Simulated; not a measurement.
# Pb4I2O6Hf4, a composed functional: a self-consistent calculation at fixed positions

Program: an electronic-structure code (development build), plane waves with its own PAW datasets. The cell is a known structure type with other elements put in, then strained and with its atoms displaced. It was generated, and needn't be a real material.

## Input

Lengths are in Å, energies in eV and positions fractional. Keys for the starting density, mixing and convergence are left out.

```yaml
crystal:
  lattice:
    - [6.634283, 0.079617, 0.018868]
    - [0.068625, 5.774508, -0.02843]
    - [-0.088474, -0.049205, 9.676616]
  atoms:
    - { symbol: Pb, position: [0.301082, 0.258865, 0.450221] }
    - { symbol: Pb, position: [0.720136, 0.764517, 0.558306] }
    - { symbol: Pb, position: [0.543994, 0.23471, 0.846357] }
    - { symbol: Pb, position: [0.490761, 0.74061, 0.15452] }
    - { symbol: I, position: [0.786903, 0.241469, 0.301732] }
    - { symbol: I, position: [0.216233, 0.765229, 0.705532] }
    - { symbol: O, position: [0.717476, 0.255915, 0.116768] }
    - { symbol: O, position: [0.230253, 0.783442, 0.888852] }
    - { symbol: O, position: [0.590844, 0.014868, 0.366128] }
    - { symbol: O, position: [0.40894, 0.501184, 0.650547] }
    - { symbol: O, position: [0.396476, 0.965919, 0.674488] }
    - { symbol: O, position: [0.587336, 0.52368, 0.346973] }
    - { symbol: Hf, position: [0.232807, 0.283053, 0.125296] }
    - { symbol: Hf, position: [0.791399, 0.756608, 0.90104] }
    - { symbol: Hf, position: [0.881353, 0.243131, 0.667226] }
    - { symbol: Hf, position: [0.104431, 0.760903, 0.324906] }
kpoints:
  mp_grid: { grid: [3, 3, 2], shift: [0.5, 0.5, 0.0] }
magnetization:
  spin_polarized: false
scf:
  occupations: { method: fermi_dirac }
  lower_state_search: "off"
hamiltonian:
  pseudopotentials: { kind: paw }
  xc: { exchange: r2scan, correlation: pbesol }
basis:
  ecutwfc: 500
```

## Result

- Free energy: -129192.0078 eV per cell, -8074.5005 eV per atom (its zero depends on the PAW datasets)
- Energy extrapolated to zero smearing: -129191.7879 eV per cell
- Valence electrons: 230
- k-points at the start of the run: 10
- Spin: not polarised

Electrons near each atom are the smooth valence density's integral over a sphere (radii in Å: Pb 1.40, I 1.40, O 0.95, Hf 1.40). The spheres may overlap, only waves up to 11 Å⁻¹ are summed, and the values aren't ionic charges.

| Atom | Electrons |
|---|---|
| Pb 1 | 11.90 |
| Pb 2 | 11.90 |
| Pb 3 | 12.02 |
| Pb 4 | 11.99 |
| I 5 | 15.45 |
| I 6 | 16.18 |
| O 7 | 5.70 |
| O 8 | 5.77 |
| O 9 | 5.67 |
| O 10 | 5.63 |
| O 11 | 5.92 |
| O 12 | 5.62 |
| Hf 13 | 23.55 |
| Hf 14 | 23.53 |
| Hf 15 | 23.68 |
| Hf 16 | 23.60 |

Long-wave Fourier components of the smooth valence density, as its integral over the cell times exp(-iG·r), in electrons:

| h k l | d, Å | Re | Im |
|---|---|---|---|
| 0 0 1 | 9.677 | -9.66 | -2.26 |
| 1 0 0 | 6.633 | 2.02 | 3.39 |
| 0 1 0 | 5.773 | 2.54 | 1.75 |
| 1 0 -1 | 5.487 | 12.3 | -0.82 |
| 1 0 1 | 5.455 | -30.0 | 2.01 |
| 0 1 -1 | 4.980 | 8.95 | -3.48 |
| 0 1 1 | 4.936 | -15.6 | 11.0 |
| 0 0 2 | 4.838 | -35.9 | -1.27 |
| 1 1 0 | 4.407 | 8.27 | 10.2 |
| 1 -1 0 | 4.304 | -3.80 | -0.86 |
| 1 1 -1 | 4.028 | -31.7 | 0.76 |
| 1 1 1 | 3.993 | -16.3 | 8.46 |
| 1 -1 1 | 3.938 | 20.0 | -8.99 |
| 1 -1 -1 | 3.928 | 21.7 | 4.47 |

This state isn't known to be the ground state.
